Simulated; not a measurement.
# Se6P2Hg2, PBE: a self-consistent calculation at fixed positions

Program: an electronic-structure code (development build), plane waves with its own PAW datasets. The cell is a known structure type with other elements put in, then strained and with its atoms displaced. It was generated, and needn't be a real material.

## Input

Lengths are in Å, energies in eV and positions fractional. Keys for the starting density, mixing and convergence are left out.

```yaml
crystal:
  lattice:
    - [6.644182, 0.048073, 0.094638]
    - [-3.199495, 5.776949, 0.019712]
    - [-1.963504, -2.011697, 6.603901]
  atoms:
    - { symbol: Se, position: [0.036284, 0.231186, 0.146351] }
    - { symbol: Se, position: [0.92179, 0.693152, 0.796696] }
    - { symbol: Se, position: [0.293526, 0.242849, 0.72087] }
    - { symbol: Se, position: [0.775576, 0.789353, 0.268931] }
    - { symbol: Se, position: [0.514123, 0.128976, 0.273808] }
    - { symbol: Se, position: [0.520125, 0.847109, 0.67848] }
    - { symbol: P, position: [0.43945, 0.429111, 0.34505] }
    - { symbol: P, position: [0.545091, 0.528896, 0.676126] }
    - { symbol: Hg, position: [0.933562, 0.258236, 0.673084] }
    - { symbol: Hg, position: [0.117912, 0.775784, 0.331545] }
kpoints:
  mp_grid: { grid: [4, 3, 3], shift: [0.0, 0.5, 0.0] }
magnetization:
  spin_polarized: false
scf:
  occupations: { method: fermi_dirac }
  lower_state_search: "off"
hamiltonian:
  pseudopotentials: { kind: paw }
  xc: pbe
basis:
  ecutwfc: 420
```

## Result

- Free energy: -61950.8941 eV per cell, -6195.0894 eV per atom (its zero depends on the PAW datasets)
- Energy extrapolated to zero smearing: -61950.8898 eV per cell
- Valence electrons: 146
- k-points at the start of the run: 19
- Spin: not polarised

Electrons near each atom are the smooth valence density's integral over a sphere (radii in Å: Se 1.40, P 1.39, Hg 1.40). The spheres may overlap, only waves up to 11 Å⁻¹ are summed, and the values aren't ionic charges.

| Atom | Electrons |
|---|---|
| Se 1 | 14.92 |
| Se 2 | 15.15 |
| Se 3 | 15.47 |
| Se 4 | 15.10 |
| Se 5 | 14.96 |
| Se 6 | 15.10 |
| P 7 | 4.70 |
| P 8 | 5.74 |
| Hg 9 | 18.53 |
| Hg 10 | 18.67 |

Long-wave Fourier components of the smooth valence density, as the integral over the cell of the density times exp(-iG·r), in electrons:

| h k l | d, Å | Re | Im |
|---|---|---|---|
| 0 0 1 | 6.653 | -20.9 | 1.36 |
| 1 -1 0 | 5.670 | 7.07 | -0.43 |
| 0 1 0 | 5.572 | 13.6 | -0.96 |
| 1 0 0 | 5.443 | 18.0 | 1.95 |
| 1 0 -1 | 5.240 | 10.5 | 3.71 |
| 0 1 -1 | 5.011 | -14.2 | 7.57 |
| 1 -1 -1 | 4.529 | 23.8 | -2.36 |
| 1 -1 1 | 4.130 | -7.07 | 3.67 |
| 0 1 1 | 3.786 | 5.60 | -19.1 |
| 1 0 1 | 3.621 | 9.08 | 0.94 |
| 1 0 -2 | 3.445 | -4.85 | -4.97 |
| 1 1 -1 | 3.362 | -27.5 | 10.1 |
| 0 0 2 | 3.327 | -69.2 | -11.1 |
| 0 1 -2 | 3.286 | 24.2 | 0.38 |

This state isn't known to be the ground state.
